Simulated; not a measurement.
# Sr2Cu6P5, PBE: a self-consistent calculation at fixed positions

Program: an electronic-structure code (development build), plane waves with its own PAW datasets. The cell matches entry 4330062 of the Crystallography Open Database, at 1.031 times its volume per atom.

## Input

Lengths are in Å, energies in eV and positions fractional. Keys for the starting density, mixing and convergence are left out.

```yaml
crystal:
  lattice:
    - [0.0, 4.158261, 0.0]
    - [4.158261, 0.0, 0.0]
    - [2.07913, 2.07913, -12.450839]
  atoms:
    - { symbol: Sr, position: [0.35112, 0.35112, 0.29776] }
    - { symbol: Sr, position: [0.64888, 0.64888, 0.70224] }
    - { symbol: Cu, position: [0.05213, 0.55213, 0.89574] }
    - { symbol: Cu, position: [0.55213, 0.05213, 0.89574] }
    - { symbol: Cu, position: [0.94787, 0.44787, 0.10426] }
    - { symbol: Cu, position: [0.44787, 0.94787, 0.10426] }
    - { symbol: Cu, position: [0.75, 0.25, 0.5] }
    - { symbol: Cu, position: [0.25, 0.75, 0.5] }
    - { symbol: P, position: [0.5, 0.5, 0.0] }
    - { symbol: P, position: [0.10411, 0.10411, 0.79178] }
    - { symbol: P, position: [0.89589, 0.89589, 0.20822] }
    - { symbol: P, position: [0.19803, 0.19803, 0.60394] }
    - { symbol: P, position: [0.80197, 0.80197, 0.39606] }
kpoints:
  mp_grid: { grid: [5, 5, 2], shift: [0.0, 0.0, 0.0] }
magnetization:
  spin_polarized: false
scf:
  occupations: { method: fermi_dirac }
  lower_state_search: "off"
hamiltonian:
  pseudopotentials: { kind: paw }
  xc: pbe
basis:
  ecutwfc: 420
```

## Result

- Free energy: -50623.9116 eV per cell, -3894.1470 eV per atom (its zero depends on the PAW datasets)
- Energy extrapolated to zero smearing: -50623.8628 eV per cell
- Valence electrons: 159
- k-points at the start of the run: 18
- Spin: not polarised

Electrons near each atom are the smooth valence density's integral over a sphere (radii in Å: Sr 1.40, Cu 1.40, P 1.39). The spheres may overlap, only waves up to 11 Å⁻¹ are summed, and the values aren't ionic charges.

| Atom | Electrons |
|---|---|
| Sr 1 | 8.15 |
| Sr 2 | 8.15 |
| Cu 3 | 18.68 |
| Cu 4 | 18.68 |
| Cu 5 | 18.68 |
| Cu 6 | 18.68 |
| Cu 7 | 18.69 |
| Cu 8 | 18.69 |
| P 9 | 4.87 |
| P 10 | 4.75 |
| P 11 | 4.75 |
| P 12 | 4.77 |
| P 13 | 4.77 |

Long-wave Fourier components of the smooth valence density, as its integral over the cell times exp(-iG·r), in electrons:

| h k l | d, Å | Re | Im |
|---|---|---|---|
| 0 0 1 | 12.451 | 16.0 | 0.00 |
| 0 0 2 | 6.225 | 39.6 | 0.00 |
| 0 0 3 | 4.150 | -46.9 | 0.00 |
| 0 1 0 | 4.101 | -3.92 | 0.00 |
| 1 0 0 | 4.101 | -3.92 | 0.00 |
| 0 1 1 | 4.101 | -3.92 | 0.00 |
| 1 0 1 | 4.101 | -3.92 | 0.00 |
| 0 1 2 | 3.718 | 2.10 | 0.00 |
| 1 0 2 | 3.718 | 2.10 | 0.00 |
| 0 1 -1 | 3.718 | 2.10 | 0.00 |
| 1 0 -1 | 3.718 | 2.10 | 0.00 |
| 0 1 3 | 3.192 | -1.60 | 0.00 |
| 0 1 -2 | 3.192 | -1.60 | 0.00 |
| 1 0 3 | 3.192 | -1.60 | 0.00 |

This state isn't known to be the ground state.
